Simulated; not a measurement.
# CrF6K2Na, PBE +U: a self-consistent calculation at fixed positions

Program: an electronic-structure code (development build), plane waves with its own PAW datasets. The cell is strained, with displaced atoms. It was generated, and needn't be a real material.

## Input

Lengths are in Å, energies in eV and positions fractional. Keys for the starting density, mixing and convergence are left out.

```yaml
crystal:
  lattice:
    - [0.056267, 4.11864, 4.169185]
    - [4.273136, 0.065031, 4.160421]
    - [4.364921, 4.201661, -0.026753]
  atoms:
    - { symbol: Cr, position: [0.005853, 0.002759, 0.010597] }
    - { symbol: F, position: [0.78327, 0.205146, 0.226889] }
    - { symbol: F, position: [0.248111, 0.767614, 0.223202] }
    - { symbol: F, position: [0.224649, 0.786471, 0.758552] }
    - { symbol: F, position: [0.740264, 0.241908, 0.789607] }
    - { symbol: F, position: [0.203305, 0.265155, 0.780118] }
    - { symbol: F, position: [0.774134, 0.758282, 0.226598] }
    - { symbol: K, position: [0.245762, 0.275613, 0.247897] }
    - { symbol: K, position: [0.752618, 0.75119, 0.761438] }
    - { symbol: Na, position: [0.504928, 0.500074, 0.491756] }
kpoints:
  mp_grid: { grid: [4, 4, 4], shift: [0.5, 0.5, 0.5] }
magnetization:
  spin_polarized: true
  magnetic_field: -69.64
scf:
  occupations: { method: fermi_dirac }
hamiltonian:
  pseudopotentials: { kind: paw }
  xc: pbe
  hubbard: { projectors: atomic, sites: [{ species: Cr, l: d, u_eff: 1.94 }] }
basis:
  ecutwfc: 420
```

## Result

- Free energy: -12799.9280 eV per cell, -1279.9928 eV per atom (its zero depends on the PAW datasets)
- Energy extrapolated to zero smearing: -12799.9280 eV per cell
- Valence electrons: 83
- k-points at the start of the run: 32
- Spin: collinear
- Total spin moment of the cell: about -3.0 μB

Electrons near each atom are the smooth valence density's integral over a sphere (radii in Å: Cr 1.40, F 0.96, K 1.40, Na 1.40). The spheres may overlap, only waves up to 11 Å⁻¹ are summed, and the values aren't ionic charges. The spin moments are the program's own, from other spheres that don't overlap.

| Atom | Electrons | Spin moment, μB |
|---|---|---|
| Cr 1 | 14.23 | -2.28 |
| F 2 | 6.76 | -0.02 |
| F 3 | 6.74 | -0.02 |
| F 4 | 6.70 | -0.01 |
| F 5 | 6.71 | 0.00 |
| F 6 | 6.72 | -0.01 |
| F 7 | 6.71 | 0.00 |
| K 8 | 7.81 | 0.00 |
| K 9 | 7.81 | 0.00 |
| Na 10 | 8.49 | 0.00 |

Eigenvalues of the Hubbard occupation matrices (spin up; spin down):

- Cr 1 3d: 0.17 0.18 0.18 0.34 0.35; 0.40 0.42 0.98 0.98 0.98

Long-wave Fourier components of the smooth valence density, as its integral over the cell times exp(-iG·r), in electrons:

| h k l | d, Å | Re | Im |
|---|---|---|---|
| 0 0 1 | 4.923 | 10.5 | -1.20 |
| 1 1 1 | 4.882 | 7.80 | -1.40 |
| 1 0 0 | 4.796 | 8.90 | -0.05 |
| 0 1 0 | 4.783 | 6.68 | 0.00 |
| 0 1 1 | 4.289 | 18.6 | -1.99 |
| 1 1 0 | 4.178 | 18.3 | 0.32 |
| 1 0 1 | 4.126 | 18.1 | 0.28 |
| 1 1 2 | 3.027 | 15.6 | -3.36 |
| 1 0 -1 | 3.005 | 15.9 | 0.71 |
| 1 2 1 | 2.980 | 15.6 | -3.42 |
| 0 1 -1 | 2.942 | 15.0 | -0.19 |
| 2 1 1 | 2.930 | 14.9 | -2.82 |
| 1 -1 0 | 2.922 | 15.2 | 1.80 |
| 0 1 2 | 2.603 | 4.39 | -3.20 |

This state isn't known to be the ground state.
